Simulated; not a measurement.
# P4S4Hg6, PBEsol: a self-consistent calculation at fixed positions

Program: an electronic-structure code (development build), plane waves with its own PAW datasets. The cell is a known structure type with other elements put in, at an estimated volume. It was generated, and needn't be a real material.

## Input

Lengths are in Å, energies in eV and positions fractional. Keys for the starting density, mixing and convergence are left out.

```yaml
crystal:
  lattice:
    - [-4.148376, 4.148376, 4.148376]
    - [4.148376, -4.148376, 4.148376]
    - [4.148376, 4.148376, -4.148376]
  atoms:
    - { symbol: P, position: [0.08, 0.08, 0.08] }
    - { symbol: P, position: [0.5, 0.0, 0.42] }
    - { symbol: P, position: [0.42, 0.5, 0.0] }
    - { symbol: P, position: [0.0, 0.42, 0.5] }
    - { symbol: S, position: [0.576, 0.576, 0.576] }
    - { symbol: S, position: [0.5, 0.0, 0.924] }
    - { symbol: S, position: [0.924, 0.5, 0.0] }
    - { symbol: S, position: [0.0, 0.924, 0.5] }
    - { symbol: Hg, position: [0.25, 0.578, 0.328] }
    - { symbol: Hg, position: [0.75, 0.922, 0.172] }
    - { symbol: Hg, position: [0.328, 0.25, 0.578] }
    - { symbol: Hg, position: [0.172, 0.75, 0.922] }
    - { symbol: Hg, position: [0.578, 0.328, 0.25] }
    - { symbol: Hg, position: [0.922, 0.172, 0.75] }
kpoints:
  mp_grid: { grid: [3, 3, 3], shift: [0.0, 0.0, 0.0] }
magnetization:
  spin_polarized: false
scf:
  occupations: { method: fermi_dirac, width: 0.0673 }
  lower_state_search: "off"
hamiltonian:
  pseudopotentials: { kind: paw }
  xc: pbesol
basis:
  ecutwfc: 420
```

## Result

- Free energy: -88500.9423 eV per cell, -6321.4959 eV per atom (its zero depends on the PAW datasets)
- Energy extrapolated to zero smearing: -88500.8843 eV per cell
- Valence electrons: 164
- k-points at the start of the run: 4
- Spin: not polarised

Electrons near each atom are the smooth valence density's integral over a sphere (radii in Å: P 1.39, S 1.32, Hg 1.40). The spheres may overlap, only waves up to 11 Å⁻¹ are summed, and the values aren't ionic charges.

| Atom | Electrons |
|---|---|
| P 1 | 4.22 |
| P 2 | 4.22 |
| P 3 | 4.22 |
| P 4 | 4.22 |
| S 5 | 5.31 |
| S 6 | 5.31 |
| S 7 | 5.31 |
| S 8 | 5.31 |
| Hg 9 | 18.72 |
| Hg 10 | 18.72 |
| Hg 11 | 18.72 |
| Hg 12 | 18.72 |
| Hg 13 | 18.72 |
| Hg 14 | 18.72 |

Long-wave Fourier components of the smooth valence density, as its integral over the cell times exp(-iG·r), in electrons:

| h k l | d, Å | Re | Im |
|---|---|---|---|
| 0 0 1 | 5.867 | 0.00 | -13.5 |
| 0 1 0 | 5.867 | 0.00 | -13.5 |
| 0 1 -1 | 5.867 | 0.00 | 13.5 |
| 1 0 0 | 5.867 | 0.00 | -13.5 |
| 1 0 -1 | 5.867 | 0.00 | -13.5 |
| 1 -1 0 | 5.867 | 0.00 | 13.5 |
| 1 1 -1 | 4.148 | -20.6 | 0.00 |
| 1 -1 1 | 4.148 | -20.6 | 0.00 |
| 1 -1 -1 | 4.148 | -20.6 | 0.00 |
| 0 1 1 | 3.387 | 20.3 | 32.6 |
| 0 1 -2 | 3.387 | 20.3 | 32.6 |
| 0 2 -1 | 3.387 | -20.3 | 32.6 |
| 1 0 1 | 3.387 | 20.3 | 32.6 |
| 1 0 -2 | 3.387 | -20.3 | -32.6 |

This state isn't known to be the ground state.
